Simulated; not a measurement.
# S6Cs4, a composed functional: a self-consistent calculation at fixed positions

Program: an electronic-structure code (development build), plane waves with its own PAW datasets. The cell is a slab in vacuum. It was generated, and needn't be a real material.

## Input

Lengths are in Å, energies in eV and positions fractional. Keys for the starting density, mixing and convergence are left out.

```yaml
crystal:
  lattice:
    - [6.495513, 0.0, 0.0]
    - [-2.211821, -6.084851, 0.0]
    - [0.0, 0.0, 23.55407727]
  atoms:
    - { symbol: S, position: [0.205446, 0.781146, 0.42217633] }
    - { symbol: S, position: [0.790796, 0.202301, 0.58845651] }
    - { symbol: Cs, position: [0.90396, 0.106692, 0.43237092] }
    - { symbol: Cs, position: [0.103831, 0.893396, 0.60323402] }
    - { symbol: S, position: [0.38109, 0.043397, 0.47156808] }
    - { symbol: S, position: [0.614294, 0.94147, 0.6391283] }
    - { symbol: S, position: [0.944204, 0.61134, 0.47084558] }
    - { symbol: S, position: [0.063343, 0.384351, 0.6380953] }
    - { symbol: Cs, position: [0.432488, 0.5696, 0.52674495] }
    - { symbol: Cs, position: [0.566209, 0.43941, 0.3608717] }
kpoints:
  mp_grid: { grid: [3, 3, 1], shift: [0.5, 0.0, 0.0] }
magnetization:
  spin_polarized: false
scf:
  occupations: { method: gaussian, width: 0.0809 }
  lower_state_search: "off"
hamiltonian:
  pseudopotentials: { kind: paw }
  xc: { exchange: { rpw86: 0.43, slater: 0.57 }, correlation: pbesol }
efield:
  axis: 3
  dipole_correction: true
basis:
  ecutwfc: 420
```

## Result

- Free energy: -27599.5819 eV per cell, -2759.9582 eV per atom (its zero depends on the PAW datasets)
- Energy extrapolated to zero smearing: -27599.5651 eV per cell
- Valence electrons: 72
- k-points at the start of the run: 5
- Spin: not polarised

Electrons near each atom are the smooth valence density's integral over a sphere (radii in Å: S 1.32, Cs 1.40). The spheres may overlap, only waves up to 11 Å⁻¹ are summed, and the values aren't ionic charges.

| Atom | Electrons |
|---|---|
| S 1 | 5.60 |
| S 2 | 5.43 |
| Cs 3 | 6.68 |
| Cs 4 | 6.69 |
| S 5 | 5.39 |
| S 6 | 5.30 |
| S 7 | 5.42 |
| S 8 | 5.26 |
| Cs 9 | 6.67 |
| Cs 10 | 6.65 |

Long-wave Fourier components of the smooth valence density, as its integral over the cell times exp(-iG·r), in electrons:

| h k l | d, Å | Re | Im |
|---|---|---|---|
| 0 0 1 | 23.554 | -58.9 | 3.84 |
| 0 0 2 | 11.777 | 28.5 | -4.06 |
| 0 0 3 | 7.851 | 0.41 | -0.48 |
| 1 0 0 | 6.105 | 3.23 | -0.68 |
| 0 1 0 | 6.085 | 2.68 | 0.87 |
| 1 0 1 | 5.910 | -2.86 | 6.57 |
| 1 0 -1 | 5.910 | -3.48 | -3.14 |
| 0 1 1 | 5.891 | -2.83 | 3.55 |
| 0 1 -1 | 5.891 | -2.49 | -7.25 |
| 0 0 4 | 5.888 | -14.0 | 7.29 |
| 1 0 2 | 5.420 | 2.38 | -8.77 |
| 1 0 -2 | 5.420 | 2.34 | 1.18 |
| 0 1 2 | 5.406 | 1.81 | -1.96 |
| 0 1 -2 | 5.406 | 2.16 | 9.62 |

This state isn't known to be the ground state.
